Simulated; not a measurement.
# O8Li2Fe2P2, PBE: a self-consistent calculation at fixed positions

Program: an electronic-structure code (development build), plane waves with its own PAW datasets. The cell is a slab in vacuum. It was generated, and needn't be a real material.

## Input

Lengths are in Å, energies in eV and positions fractional. Keys for the starting density, mixing and convergence are left out.

```yaml
crystal:
  lattice:
    - [6.183261, 0.0, 0.0]
    - [-0.145942, 4.791892, 0.0]
    - [0.0, 0.0, 17.372469]
  atoms:
    - { symbol: O, position: [0.75004, 0.35768, 0.22617] }
    - { symbol: O, position: [0.244571, 0.172228, 0.091544] }
    - { symbol: O, position: [0.252338, 0.454811, 0.21568] }
    - { symbol: O, position: [0.750823, 0.090879, 0.110986] }
    - { symbol: Li, position: [0.739749, 0.494786, 0.114133] }
    - { symbol: Li, position: [0.23481, 0.033468, 0.209903] }
    - { symbol: Fe, position: [0.005212, 0.967407, 0.029248] }
    - { symbol: Fe, position: [0.500327, 0.96705, 0.030586] }
    - { symbol: P, position: [0.745725, 0.058812, 0.203296] }
    - { symbol: P, position: [0.250138, 0.4726, 0.12303] }
    - { symbol: O, position: [0.955783, 0.93093, 0.227485] }
    - { symbol: O, position: [0.456337, 0.614806, 0.09671] }
    - { symbol: O, position: [0.032338, 0.59842, 0.095661] }
    - { symbol: O, position: [0.539504, 0.91189, 0.227939] }
kpoints:
  mp_grid: { grid: [3, 4, 1], shift: [0.5, 0.0, 0.0] }
magnetization:
  spin_polarized: false
scf:
  occupations: { method: fermi_dirac }
  lower_state_search: "off"
hamiltonian:
  pseudopotentials: { kind: paw }
  xc: pbe
basis:
  ecutwfc: 420
```

## Result

- Free energy: -15416.1800 eV per cell, -1101.1557 eV per atom (its zero depends on the PAW datasets)
- Energy extrapolated to zero smearing: -15415.8414 eV per cell
- Valence electrons: 96
- k-points at the start of the run: 7
- Spin: not polarised

Electrons near each atom are the smooth valence density's integral over a sphere (radii in Å: O 0.95, Li 1.40, Fe 1.40, P 1.39). The spheres may overlap, only waves up to 11 Å⁻¹ are summed, and the values aren't ionic charges.

| Atom | Electrons |
|---|---|
| O 1 | 5.81 |
| O 2 | 5.88 |
| O 3 | 5.68 |
| O 4 | 5.79 |
| Li 5 | 3.78 |
| Li 6 | 3.55 |
| Fe 7 | 15.14 |
| Fe 8 | 15.16 |
| P 9 | 10.08 |
| P 10 | 9.51 |
| O 11 | 5.83 |
| O 12 | 5.92 |
| O 13 | 5.83 |
| O 14 | 5.82 |

Long-wave Fourier components of the smooth valence density, as its integral over the cell times exp(-iG·r), in electrons:

| h k l | d, Å | Re | Im |
|---|---|---|---|
| 0 0 1 | 17.372 | 61.7 | -56.2 |
| 0 0 2 | 8.686 | 7.91 | -51.1 |
| 1 0 0 | 6.180 | 0.18 | -0.12 |
| 1 0 1 | 5.823 | 2.33 | -3.19 |
| 1 0 -1 | 5.823 | -1.91 | -3.30 |
| 0 0 3 | 5.791 | -0.72 | -17.3 |
| 1 0 2 | 5.036 | -2.05 | -5.91 |
| 1 0 -2 | 5.036 | 2.52 | -6.01 |
| 0 1 0 | 4.792 | 26.0 | 1.97 |
| 0 1 1 | 4.619 | 20.0 | -2.86 |
| 0 1 -1 | 4.619 | 24.0 | 10.3 |
| 0 0 4 | 4.343 | 17.2 | -14.7 |
| 1 0 3 | 4.226 | -6.28 | -1.65 |
| 1 0 -3 | 4.226 | 6.71 | -1.82 |

This state isn't known to be the ground state.
